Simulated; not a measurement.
# H2Zr2C, a composed functional: a self-consistent calculation at fixed positions

Program: an electronic-structure code (development build), plane waves with its own PAW datasets. The cell is a known structure type with other elements put in, at an estimated volume. It was generated, and needn't be a real material.

## Input

Lengths are in Å, energies in eV and positions fractional. Keys for the starting density, mixing and convergence are left out.

```yaml
crystal:
  lattice:
    - [1.627862, 2.819537, 0.0]
    - [-1.627862, 2.819537, 0.0]
    - [0.0, 0.0, 5.341271]
  atoms:
    - { symbol: H, position: [0.3333, 0.3334, 0.607] }
    - { symbol: H, position: [0.6667, 0.6666, 0.393] }
    - { symbol: Zr, position: [0.3333, 0.3334, 0.2265] }
    - { symbol: Zr, position: [0.6667, 0.6666, 0.7735] }
    - { symbol: C, position: [0.0, 0.0, 0.0] }
kpoints:
  mp_grid: { grid: [4, 4, 2], shift: [0, 0, 0] }
magnetization:
  spin_polarized: false
scf:
  occupations: { method: fermi_dirac }
hamiltonian:
  pseudopotentials: { kind: paw }
  xc:
    exchange: pbe
    correlation: pbe
    exx: { coeff: 0.301, omega: 0.159 }
basis:
  ecutwfc: 420
```

## Result

The hybrid ran on the mesh above. Its free energy and density were then corrected to a 6×6×4 mesh, by adding the change that a PBE run showed between the two meshes.

- Free energy: -8660.2509 eV per cell, -1732.0502 eV per atom (its zero depends on the PAW datasets)
- Valence electrons: 30
- k-points at the start of the run: 14
- Spin: not polarised

Electrons near each atom are the smooth valence density's integral over a sphere (radii in Å: H 0.66, Zr 1.40, C 1.06). The spheres may overlap, only waves up to 11 Å⁻¹ are summed, and the values aren't ionic charges.

| Atom | Electrons |
|---|---|
| H 1 | 0.75 |
| H 2 | 0.75 |
| Zr 3 | 10.41 |
| Zr 4 | 10.41 |
| C 5 | 4.09 |

Long-wave Fourier components of the smooth valence density, as its integral over the cell times exp(-iG·r), in electrons:

| h k l | d, Å | Re | Im |
|---|---|---|---|
| 0 0 1 | 5.341 | 4.86 | 0.00 |
| 0 1 0 | 2.820 | -3.83 | 0.00 |
| 1 1 0 | 2.820 | -3.83 | 0.00 |
| 1 0 0 | 2.820 | -3.83 | 0.00 |
| 0 0 2 | 2.671 | -7.29 | 0.00 |
| 0 1 1 | 2.494 | -5.54 | 0.00 |
| 0 1 -1 | 2.494 | 8.96 | 0.00 |
| 1 0 1 | 2.494 | -5.54 | 0.00 |
| 1 0 -1 | 2.494 | 8.96 | 0.00 |
| 1 1 1 | 2.494 | 8.96 | 0.00 |
| 1 1 -1 | 2.494 | -5.54 | 0.00 |
| 0 1 2 | 1.939 | 1.62 | 0.00 |
| 0 1 -2 | 1.939 | 6.09 | 0.00 |
| 1 0 2 | 1.939 | 1.62 | 0.00 |

This state isn't known to be the ground state.
